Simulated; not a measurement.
# O4C4H2Li2, r2SCAN: a self-consistent calculation at fixed positions

Program: an electronic-structure code (development build), plane waves with its own PAW datasets. The cell is a slab in vacuum. It was generated, and needn't be a real material.

## Input

Lengths are in Å, energies in eV and positions fractional. Keys for the starting density, mixing and convergence are left out.

```yaml
crystal:
  lattice:
    - [5.330851, 0.0, 0.0]
    - [-1.429357, -7.03414, 0.0]
    - [0.0, 0.0, 19.62915721]
  atoms:
    - { symbol: O, position: [0.561285, 0.221028, 0.56697071] }
    - { symbol: O, position: [0.020448, 0.698759, 0.49924479] }
    - { symbol: O, position: [0.270798, 0.379215, 0.43714969] }
    - { symbol: O, position: [0.650817, 0.618597, 0.47504662] }
    - { symbol: C, position: [0.047009, 0.22422, 0.43925227] }
    - { symbol: C, position: [0.845053, 0.748367, 0.47723956] }
    - { symbol: C, position: [0.02255, 0.0508, 0.46683332] }
    - { symbol: C, position: [0.847952, 0.923369, 0.45711408] }
    - { symbol: H, position: [0.210981, 0.020307, 0.48904117] }
    - { symbol: H, position: [0.662492, 0.962456, 0.43302929] }
    - { symbol: Li, position: [0.602908, 0.354856, 0.47391619] }
    - { symbol: Li, position: [0.314416, 0.631624, 0.43681797] }
kpoints:
  mp_grid: { grid: [4, 3, 1], shift: [0.0, 0.5, 0.0] }
magnetization:
  spin_polarized: false
scf:
  occupations: { method: cold, width: 0.0105 }
  lower_state_search: "off"
hamiltonian:
  pseudopotentials: { kind: paw }
  xc: r2scan
efield:
  axis: 3
  dipole_correction: true
basis:
  ecutwfc: 500
```

## Result

- Free energy: -3711.9267 eV per cell, -309.3272 eV per atom (its zero depends on the PAW datasets)
- Energy extrapolated to zero smearing: -3711.9274 eV per cell
- Valence electrons: 48
- k-points at the start of the run: 7
- Spin: not polarised

Electrons near each atom are the smooth valence density's integral over a sphere (radii in Å: O 0.95, C 1.06, H 0.66, Li 1.40). The spheres may overlap, only waves up to 11 Å⁻¹ are summed, and the values aren't ionic charges.

| Atom | Electrons |
|---|---|
| O 1 | 5.22 |
| O 2 | 6.17 |
| O 3 | 5.68 |
| O 4 | 6.06 |
| C 5 | 4.17 |
| C 6 | 6.58 |
| C 7 | 5.19 |
| C 8 | 5.20 |
| H 9 | 0.77 |
| H 10 | 0.78 |
| Li 11 | 3.32 |
| Li 12 | 3.39 |

Long-wave Fourier components of the smooth valence density, as its integral over the cell times exp(-iG·r), in electrons:

| h k l | d, Å | Re | Im |
|---|---|---|---|
| 0 0 1 | 19.629 | -45.5 | -6.56 |
| 0 0 2 | 9.815 | 38.6 | 12.2 |
| 0 1 0 | 7.034 | -3.73 | 0.03 |
| 0 1 1 | 6.622 | 4.83 | 0.59 |
| 0 1 -1 | 6.622 | 2.39 | -2.37 |
| 0 0 3 | 6.543 | -28.8 | -16.1 |
| 0 1 2 | 5.717 | -5.57 | 0.54 |
| 0 1 -2 | 5.717 | -0.97 | 5.86 |
| 1 0 0 | 5.224 | 3.38 | 3.57 |
| 1 0 1 | 5.048 | -5.46 | -6.85 |
| 1 0 -1 | 5.048 | -1.74 | -0.59 |
| 0 0 4 | 4.907 | 18.1 | 18.1 |
| 0 1 3 | 4.791 | 5.87 | -2.94 |
| 0 1 -3 | 4.791 | -0.36 | -9.59 |

This state isn't known to be the ground state.
